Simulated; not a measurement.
# F5CrCs2, r2SCAN +U: a self-consistent calculation at fixed positions

Program: an electronic-structure code (development build), plane waves with its own PAW datasets. The cell is a crystal's, with a point defect. It was generated, and needn't be a real material.

## Input

Lengths are in Å, energies in eV and positions fractional. Keys for the starting density, mixing and convergence are left out.

```yaml
crystal:
  lattice:
    - [-0.127528, 4.213558, 4.511165]
    - [4.132713, -0.036576, 4.420213]
    - [4.383023, 4.372916, -0.286886]
  atoms:
    - { symbol: F, position: [0.788418, 0.177587, 0.203318] }
    - { symbol: F, position: [0.19888, 0.756903, 0.229673] }
    - { symbol: F, position: [0.210929, 0.751383, 0.83905] }
    - { symbol: F, position: [0.796748, 0.172544, 0.81955] }
    - { symbol: F, position: [0.185189, 0.199447, 0.81524] }
    - { symbol: Cr, position: [0.033488, 0.976345, 0.029347] }
    - { symbol: Cs, position: [0.243231, 0.224511, 0.256756] }
    - { symbol: Cs, position: [0.761438, 0.788305, 0.749988] }
kpoints:
  mp_grid: { grid: [4, 4, 4], shift: [0.0, 0.0, 0.5] }
magnetization:
  spin_polarized: true
scf:
  occupations: { method: fermi_dirac }
hamiltonian:
  pseudopotentials: { kind: paw }
  xc: r2scan
  hubbard:
    projectors: all-electron-ortho-atomic
    sites: [{ species: Cr, l: d, u: 7.11, j: 0.86 }]
basis:
  ecutwfc: 500
```

## Result

- Free energy: -18807.5794 eV per cell, -2350.9474 eV per atom (its zero depends on the PAW datasets)
- Energy extrapolated to zero smearing: -18807.5794 eV per cell
- Valence electrons: 67
- k-points at the start of the run: 32
- Spin: collinear
- Total spin moment of the cell: about 3.0 μB

Electrons near each atom are the smooth valence density's integral over a sphere (radii in Å: F 0.96, Cr 1.40, Cs 1.40). The spheres may overlap, only waves up to 11 Å⁻¹ are summed, and the values aren't ionic charges. The spin moments are the program's own, from other spheres that don't overlap.

| Atom | Electrons | Spin moment, μB |
|---|---|---|
| F 1 | 6.88 | 0.04 |
| F 2 | 6.93 | 0.04 |
| F 3 | 6.81 | 0.03 |
| F 4 | 6.77 | 0.01 |
| F 5 | 6.81 | 0.02 |
| Cr 6 | 16.39 | 2.01 |
| Cs 7 | 6.69 | 0.00 |
| Cs 8 | 6.70 | 0.00 |

Eigenvalues of the Hubbard occupation matrices (spin up; spin down):

- Cr 6 3d: 0.19 0.25 0.97 0.97 0.98; 0.09 0.10 0.11 0.18 0.24

Long-wave Fourier components of the smooth valence density, as the integral over the cell of the density times exp(-iG·r), in electrons:

| h k l | d, Å | Re | Im |
|---|---|---|---|
| 0 0 1 | 5.352 | 23.0 | 2.93 |
| 1 0 0 | 5.101 | 21.7 | -8.46 |
| 0 1 0 | 4.967 | 22.0 | -3.37 |
| 1 1 1 | 4.922 | 19.9 | -7.99 |
| 1 1 0 | 4.593 | 21.3 | 1.50 |
| 0 1 1 | 4.309 | 9.85 | -0.44 |
| 1 0 1 | 4.307 | 8.17 | -3.98 |
| 1 0 -1 | 3.283 | 15.2 | -3.74 |
| 0 1 -1 | 3.210 | 12.9 | -0.48 |
| 1 1 2 | 3.086 | 3.40 | -3.98 |
| 2 1 1 | 3.078 | 12.2 | -8.21 |
| 1 2 1 | 3.019 | 12.4 | -4.29 |
| 1 -1 0 | 3.008 | 1.25 | 1.54 |
| 1 1 -1 | 2.847 | 12.1 | 5.95 |

This state isn't known to be the ground state.
